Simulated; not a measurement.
# V2Si4Yb4, PBE: a self-consistent calculation at fixed positions

Program: an electronic-structure code (development build), plane waves with its own PAW datasets. The cell is a known structure type with other elements put in, then strained and with its atoms displaced. It was generated, and needn't be a real material.

## Input

Lengths are in Å, energies in eV and positions fractional. Keys for the starting density, mixing and convergence are left out.

```yaml
crystal:
  lattice:
    - [6.707614, 0.068993, 0.070626]
    - [0.068993, 6.686945, 0.060991]
    - [0.044119, 0.0381, 4.136685]
  atoms:
    - { symbol: V, position: [0.994384, 0.980627, 0.990699] }
    - { symbol: V, position: [0.51173, 0.499201, 0.022267] }
    - { symbol: Si, position: [0.408837, 0.84503, 0.040546] }
    - { symbol: Si, position: [0.157106, 0.378002, 0.995062] }
    - { symbol: Si, position: [0.646677, 0.153235, 0.939429] }
    - { symbol: Si, position: [0.883383, 0.605405, 0.941132] }
    - { symbol: Yb, position: [0.19779, 0.669476, 0.440204] }
    - { symbol: Yb, position: [0.384809, 0.170467, 0.531754] }
    - { symbol: Yb, position: [0.819447, 0.312693, 0.488494] }
    - { symbol: Yb, position: [0.682578, 0.824131, 0.435939] }
kpoints:
  mp_grid: { grid: [3, 3, 4], shift: [0.0, 0.5, 0.0] }
magnetization:
  spin_polarized: false
scf:
  occupations: { method: fermi_dirac }
  lower_state_search: "off"
hamiltonian:
  pseudopotentials: { kind: paw }
  xc: pbe
basis:
  ecutwfc: 420
```

## Result

- Free energy: -63548.4478 eV per cell, -6354.8448 eV per atom (its zero depends on the PAW datasets)
- Energy extrapolated to zero smearing: -63548.1369 eV per cell
- Valence electrons: 138
- k-points at the start of the run: 19
- Spin: not polarised

Electrons near each atom are the smooth valence density's integral over a sphere (radii in Å: V 1.40, Si 1.40, Yb 1.40). The spheres may overlap, only waves up to 11 Å⁻¹ are summed, and the values aren't ionic charges.

| Atom | Electrons |
|---|---|
| V 1 | 11.91 |
| V 2 | 12.26 |
| Si 3 | 3.71 |
| Si 4 | 3.52 |
| Si 5 | 3.84 |
| Si 6 | 3.58 |
| Yb 7 | 22.28 |
| Yb 8 | 22.29 |
| Yb 9 | 22.32 |
| Yb 10 | 22.30 |

Long-wave Fourier components of the smooth valence density, as its integral over the cell times exp(-iG·r), in electrons:

| h k l | d, Å | Re | Im |
|---|---|---|---|
| 1 0 0 | 6.705 | -9.60 | 6.16 |
| 0 1 0 | 6.685 | 0.00 | 0.42 |
| 1 1 0 | 4.783 | 5.13 | 9.02 |
| 1 -1 0 | 4.687 | -6.25 | -0.46 |
| 0 0 1 | 4.136 | -45.4 | -11.9 |
| 1 0 1 | 3.553 | 9.54 | -2.97 |
| 0 1 1 | 3.546 | 13.0 | 7.26 |
| 0 1 -1 | 3.489 | -16.0 | -0.09 |
| 1 0 -1 | 3.487 | 4.21 | -2.64 |
| 2 0 0 | 3.353 | -16.9 | 6.37 |
| 0 2 0 | 3.342 | -24.5 | -0.86 |
| 1 1 1 | 3.172 | 26.0 | -7.23 |
| 1 -1 1 | 3.104 | 43.4 | 2.64 |
| 1 -1 -1 | 3.098 | 23.3 | -3.25 |

This state isn't known to be the ground state.
